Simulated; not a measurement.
# SnLuPd, RPBE: a self-consistent calculation at fixed positions

Program: an electronic-structure code (development build), plane waves with its own PAW datasets. The cell is a known structure type with other elements put in, at an estimated volume. It was generated, and needn't be a real material.

## Input

Lengths are in Å, energies in eV and positions fractional. Keys for the starting density, mixing and convergence are left out.

```yaml
crystal:
  lattice:
    - [0.0, 3.21681, 3.21681]
    - [3.21681, 0.0, 3.21681]
    - [3.21681, 3.21681, 0.0]
  atoms:
    - { symbol: Sn, position: [0.0, 0.0, 0.0] }
    - { symbol: Lu, position: [0.5, 0.5, 0.5] }
    - { symbol: Pd, position: [0.25, 0.25, 0.25] }
kpoints:
  mp_grid: { grid: [5, 5, 5], shift: [0.0, 0.0, 0.0] }
magnetization:
  spin_polarized: false
scf:
  occupations: { method: fermi_dirac }
  lower_state_search: "off"
hamiltonian:
  pseudopotentials: { kind: paw }
  xc: rpbe
basis:
  ecutwfc: 420
```

## Result

- Free energy: -27760.3879 eV per cell, -9253.4626 eV per atom (its zero depends on the PAW datasets)
- Energy extrapolated to zero smearing: -27760.3526 eV per cell
- Valence electrons: 57
- k-points at the start of the run: 10
- Spin: not polarised

Electrons near each atom are the smooth valence density's integral over a sphere (radii in Å: Sn 1.40, Lu 1.40, Pd 1.40). The spheres may overlap, only waves up to 11 Å⁻¹ are summed, and the values aren't ionic charges.

| Atom | Electrons |
|---|---|
| Sn 1 | 12.40 |
| Lu 2 | 22.93 |
| Pd 3 | 17.56 |

Long-wave Fourier components of the smooth valence density, as the integral over the cell of the density times exp(-iG·r), in electrons:

| h k l | d, Å | Re | Im |
|---|---|---|---|
| 0 0 1 | 3.715 | -9.52 | -13.5 |
| 0 1 0 | 3.715 | -9.52 | -13.5 |
| 1 0 0 | 3.715 | -9.52 | -13.5 |
| 1 1 1 | 3.715 | -9.52 | 13.5 |
| 0 1 1 | 3.217 | 14.2 | 0.00 |
| 1 0 1 | 3.217 | 14.2 | 0.00 |
| 1 1 0 | 3.217 | 14.2 | 0.00 |
| 0 1 -1 | 2.275 | 29.0 | 0.00 |
| 1 0 -1 | 2.275 | 29.0 | 0.00 |
| 1 1 2 | 2.275 | 29.0 | 0.00 |
| 1 -1 0 | 2.275 | 29.0 | 0.00 |
| 1 2 1 | 2.275 | 29.0 | 0.00 |
| 2 1 1 | 2.275 | 29.0 | 0.00 |
| 0 1 2 | 1.940 | -7.20 | 6.94 |

This state isn't known to be the ground state.
